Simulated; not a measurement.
# K2Ga2, PBE: a self-consistent calculation at fixed positions

Program: an electronic-structure code (development build), plane waves with its own PAW datasets. The cell is a known structure type with other elements put in, at an estimated volume. It was generated, and needn't be a real material.

## Input

Lengths are in Å, energies in eV and positions fractional. Keys for the starting density, mixing and convergence are left out.

```yaml
crystal:
  lattice:
    - [4.69236, 0.0, 0.0]
    - [2.34618, -5.795457, 0.0]
    - [0.0, 0.0, -4.233203]
  atoms:
    - { symbol: K, position: [0.1401, 0.7198, 0.75] }
    - { symbol: K, position: [0.8599, 0.2802, 0.25] }
    - { symbol: Ga, position: [0.4326, 0.1348, 0.75] }
    - { symbol: Ga, position: [0.5674, 0.8652, 0.25] }
kpoints:
  mp_grid: { grid: [4, 3, 4], shift: [0.0, 0.0, 0.0] }
magnetization:
  spin_polarized: false
scf:
  occupations: { method: gaussian, width: 0.0107 }
  lower_state_search: "off"
hamiltonian:
  pseudopotentials: { kind: paw }
  xc: pbe
basis:
  ecutwfc: 420
```

## Result

- Free energy: -10640.9363 eV per cell, -2660.2341 eV per atom (its zero depends on the PAW datasets)
- Energy extrapolated to zero smearing: -10640.9360 eV per cell
- Valence electrons: 44
- k-points at the start of the run: 21
- Spin: not polarised

Electrons near each atom are the smooth valence density's integral over a sphere (radii in Å: K 1.40, Ga 1.40). The spheres may overlap, only waves up to 11 Å⁻¹ are summed, and the values aren't ionic charges.

| Atom | Electrons |
|---|---|
| K 1 | 7.89 |
| K 2 | 7.89 |
| Ga 3 | 11.92 |
| Ga 4 | 11.92 |

Long-wave Fourier components of the smooth valence density, as its integral over the cell times exp(-iG·r), in electrons:

| h k l | d, Å | Re | Im |
|---|---|---|---|
| 0 1 0 | 5.795 | 12.7 | 0.00 |
| 1 0 0 | 4.349 | -11.3 | 0.00 |
| 1 1 0 | 4.349 | -11.3 | 0.00 |
| 0 1 1 | 3.418 | 3.49 | 0.00 |
| 0 1 -1 | 3.418 | -3.49 | 0.00 |
| 1 0 1 | 3.034 | 15.4 | 0.00 |
| 1 0 -1 | 3.034 | -15.4 | 0.00 |
| 1 1 1 | 3.034 | -15.4 | 0.00 |
| 1 1 -1 | 3.034 | 15.4 | 0.00 |
| 1 2 0 | 2.983 | -14.1 | 0.00 |
| 1 -1 0 | 2.983 | -14.1 | 0.00 |
| 0 2 0 | 2.898 | -11.4 | 0.00 |
| 1 2 1 | 2.438 | -19.0 | 0.00 |
| 1 2 -1 | 2.438 | 19.0 | 0.00 |

This state isn't known to be the ground state.
